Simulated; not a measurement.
# Cs4Sn2As4, r2SCAN: a self-consistent calculation at fixed positions

Program: an electronic-structure code (development build), plane waves with its own PAW datasets. The cell is a slab in vacuum. It was generated, and needn't be a real material.

## Input

Lengths are in Å, energies in eV and positions fractional. Keys for the starting density, mixing and convergence are left out.

```yaml
crystal:
  lattice:
    - [13.461829, 0.0, 0.0]
    - [-0.292441, 9.085538, 0.0]
    - [0.0, 0.0, 20.08206355]
  atoms:
    - { symbol: Cs, position: [0.35014, 0.088512, 0.43997448] }
    - { symbol: Cs, position: [0.708121, 0.988014, 0.42682968] }
    - { symbol: Cs, position: [0.107388, 0.764173, 0.46353507] }
    - { symbol: Cs, position: [0.402186, 0.612514, 0.57673673] }
    - { symbol: Sn, position: [0.85088, 0.767183, 0.5674622] }
    - { symbol: Sn, position: [0.647906, 0.623501, 0.47664247] }
    - { symbol: As, position: [0.914953, 0.04881, 0.57424848] }
    - { symbol: As, position: [0.562966, 0.362016, 0.47266993] }
    - { symbol: As, position: [0.252939, 0.437452, 0.42326328] }
    - { symbol: As, position: [0.838855, 0.640156, 0.44224534] }
kpoints:
  mp_grid: { grid: [2, 2, 1], shift: [0.0, 0.5, 0.0] }
magnetization:
  spin_polarized: false
scf:
  occupations: { method: fermi_dirac }
  lower_state_search: "off"
hamiltonian:
  pseudopotentials: { kind: paw }
  xc: r2scan
efield:
  axis: 3
  dipole_correction: true
basis:
  ecutwfc: 500
```

## Result

- Free energy: -54275.6119 eV per cell, -5427.5612 eV per atom (its zero depends on the PAW datasets)
- Energy extrapolated to zero smearing: -54275.3806 eV per cell
- Valence electrons: 124
- k-points at the start of the run: 2
- Spin: not polarised

Electrons near each atom are the smooth valence density's integral over a sphere (radii in Å: Cs 1.40, Sn 1.40, As 1.40). The spheres may overlap, only waves up to 11 Å⁻¹ are summed, and the values aren't ionic charges.

| Atom | Electrons |
|---|---|
| Cs 1 | 6.67 |
| Cs 2 | 6.68 |
| Cs 3 | 6.67 |
| Cs 4 | 6.67 |
| Sn 5 | 12.10 |
| Sn 6 | 12.19 |
| As 7 | 13.70 |
| As 8 | 13.80 |
| As 9 | 13.67 |
| As 10 | 13.88 |

Long-wave Fourier components of the smooth valence density, as its integral over the cell times exp(-iG·r), in electrons:

| h k l | d, Å | Re | Im |
|---|---|---|---|
| 0 0 1 | 20.082 | -113 | -9.41 |
| 1 0 0 | 13.455 | -0.61 | 24.3 |
| 1 0 1 | 11.178 | -4.15 | -15.1 |
| 1 0 -1 | 11.178 | 7.55 | -31.4 |
| 0 0 2 | 10.041 | 85.1 | 17.5 |
| 0 1 0 | 9.085 | -17.5 | 21.1 |
| 0 1 1 | 8.278 | 12.9 | -8.57 |
| 0 1 -1 | 8.278 | 21.3 | -30.5 |
| 1 0 2 | 8.047 | 4.95 | 5.86 |
| 1 0 -2 | 8.047 | -14.3 | 34.9 |
| 1 -1 0 | 7.644 | 43.5 | -10.5 |
| 1 1 0 | 7.420 | -0.71 | 25.7 |
| 1 -1 1 | 7.144 | -47.3 | 16.5 |
| 1 -1 -1 | 7.144 | -32.7 | 7.84 |

This state isn't known to be the ground state.
